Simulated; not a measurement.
# Li2Sr2Cd2S6, r2SCAN: a self-consistent calculation at fixed positions

Program: an electronic-structure code (development build), plane waves with its own PAW datasets. The cell is a known structure type with other elements put in, then strained and with its atoms displaced. It was generated, and needn't be a real material.

## Input

Lengths are in Å, energies in eV and positions fractional. Keys for the starting density, mixing and convergence are left out.

```yaml
crystal:
  lattice:
    - [3.945773, -0.022562, -0.015166]
    - [2.01024, -6.436618, 0.04809]
    - [0.038856, 0.086155, -9.943376]
  atoms:
    - { symbol: Li, position: [0.018465, 0.996934, 0.980445] }
    - { symbol: Li, position: [0.996646, 0.970946, 0.507597] }
    - { symbol: Sr, position: [0.811503, 0.484781, 0.763282] }
    - { symbol: Sr, position: [0.131409, 0.543155, 0.233177] }
    - { symbol: Cd, position: [0.524216, 0.045669, 0.73474] }
    - { symbol: Cd, position: [0.475225, 0.942822, 0.245012] }
    - { symbol: S, position: [0.292342, 0.266981, 0.938602] }
    - { symbol: S, position: [0.678976, 0.671894, 0.441389] }
    - { symbol: S, position: [0.627802, 0.742604, 0.079063] }
    - { symbol: S, position: [0.274843, 0.281058, 0.57822] }
    - { symbol: S, position: [0.092942, 0.844589, 0.759347] }
    - { symbol: S, position: [0.934841, 0.099864, 0.241061] }
kpoints:
  mp_grid: { grid: [5, 3, 2], shift: [0.5, 0.5, 0.0] }
magnetization:
  spin_polarized: false
scf:
  occupations: { method: fermi_dirac, width: 0.013 }
  lower_state_search: "off"
hamiltonian:
  pseudopotentials: { kind: paw }
  xc: r2scan
basis:
  ecutwfc: 500
```

## Result

- Free energy: -29501.4837 eV per cell, -2458.4570 eV per atom (its zero depends on the PAW datasets)
- Energy extrapolated to zero smearing: -29501.4811 eV per cell
- Valence electrons: 102
- k-points at the start of the run: 16
- Spin: not polarised

Electrons near each atom are the smooth valence density's integral over a sphere (radii in Å: Li 1.40, Sr 1.40, Cd 1.40, S 1.32). The spheres may overlap, only waves up to 11 Å⁻¹ are summed, and the values aren't ionic charges.

| Atom | Electrons |
|---|---|
| Li 1 | 2.79 |
| Li 2 | 2.52 |
| Sr 3 | 8.12 |
| Sr 4 | 8.14 |
| Cd 5 | 19.18 |
| Cd 6 | 19.58 |
| S 7 | 5.35 |
| S 8 | 5.25 |
| S 9 | 5.69 |
| S 10 | 5.41 |
| S 11 | 5.54 |
| S 12 | 5.69 |

Long-wave Fourier components of the smooth valence density, as its integral over the cell times exp(-iG·r), in electrons:

| h k l | d, Å | Re | Im |
|---|---|---|---|
| 0 0 1 | 9.942 | 1.07 | 0.52 |
| 0 1 0 | 6.424 | 26.2 | 3.89 |
| 0 1 -1 | 5.439 | -14.6 | 0.86 |
| 0 1 1 | 5.354 | 15.0 | 0.09 |
| 0 0 2 | 4.971 | -40.0 | -5.58 |
| 0 1 -2 | 3.965 | -20.7 | 1.09 |
| 0 1 2 | 3.899 | -20.8 | -6.93 |
| 1 1 0 | 3.784 | -31.9 | -3.63 |
| 1 0 0 | 3.759 | -19.0 | -0.92 |
| 1 1 1 | 3.539 | -8.11 | -1.08 |
| 1 1 -1 | 3.534 | 9.25 | -0.60 |
| 1 0 1 | 3.531 | -4.32 | -1.82 |
| 1 0 -1 | 3.502 | 5.91 | -0.97 |
| 0 0 3 | 3.314 | -1.45 | 1.42 |

This state isn't known to be the ground state.
